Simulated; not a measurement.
# NiBr2, a composed functional: a self-consistent calculation at fixed positions

Program: an electronic-structure code (development build), plane waves with its own PAW datasets. The cell is a known structure type with other elements put in, then strained and with its atoms displaced. It was generated, and needn't be a real material.

## Input

Lengths are in Å, energies in eV and positions fractional. Keys for the starting density, mixing and convergence are left out.

```yaml
crystal:
  lattice:
    - [1.843241, 3.199177, -0.002369]
    - [-1.840709, 3.197715, -0.007032]
    - [0.007715, -0.008981, 6.119845]
  atoms:
    - { symbol: Ni, position: [0.019397, 0.006978, 0.975026] }
    - { symbol: Br, position: [0.355407, 0.3424, 0.256061] }
    - { symbol: Br, position: [0.695391, 0.659902, 0.757421] }
kpoints:
  mp_grid: { grid: [4, 4, 2], shift: [0, 0, 0] }
magnetization:
  spin_polarized: false
scf:
  occupations: { method: fermi_dirac, width: 0.0517 }
hamiltonian:
  pseudopotentials: { kind: paw }
  xc:
    exchange: pbe
    correlation: pbe
    exx: { coeff: 0.102, omega: 0.184 }
basis:
  ecutwfc: 420
```

## Result

The hybrid ran on the mesh above. Its free energy and density were then corrected to a 6×6×3 mesh, by adding the change that a PBE run showed between the two meshes.

- Free energy: -11406.9889 eV per cell, -3802.3296 eV per atom (its zero depends on the PAW datasets)
- Valence electrons: 32
- k-points at the start of the run: 20
- Spin: not polarised

Electrons near each atom are the smooth valence density's integral over a sphere (radii in Å: Ni 1.38, Br 1.40). The spheres may overlap, only waves up to 11 Å⁻¹ are summed, and the values aren't ionic charges.

| Atom | Electrons |
|---|---|
| Ni 1 | 17.24 |
| Br 2 | 5.96 |
| Br 3 | 6.07 |

Long-wave Fourier components of the smooth valence density, as the integral over the cell of the density times exp(-iG·r), in electrons:

| h k l | d, Å | Re | Im |
|---|---|---|---|
| 0 0 1 | 6.120 | 16.4 | 2.53 |
| 1 1 0 | 3.198 | 10.8 | -1.81 |
| 1 0 0 | 3.193 | 10.8 | -1.20 |
| 0 1 0 | 3.191 | 10.5 | -0.58 |
| 0 0 2 | 3.060 | 7.20 | 4.75 |
| 1 1 -1 | 2.838 | 8.07 | -3.64 |
| 0 1 -1 | 2.834 | 17.1 | -2.51 |
| 1 0 1 | 2.832 | 8.83 | 1.37 |
| 1 1 1 | 2.831 | 17.5 | -1.00 |
| 1 0 -1 | 2.830 | 17.0 | -4.15 |
| 0 1 1 | 2.825 | 8.84 | 1.70 |
| 1 1 -2 | 2.214 | 11.2 | -5.37 |
| 0 1 -2 | 2.213 | 12.0 | -3.91 |
| 1 0 2 | 2.210 | 12.2 | 1.93 |

This state isn't known to be the ground state. Spin polarisation was switched off, and a magnetic state may lie much lower.
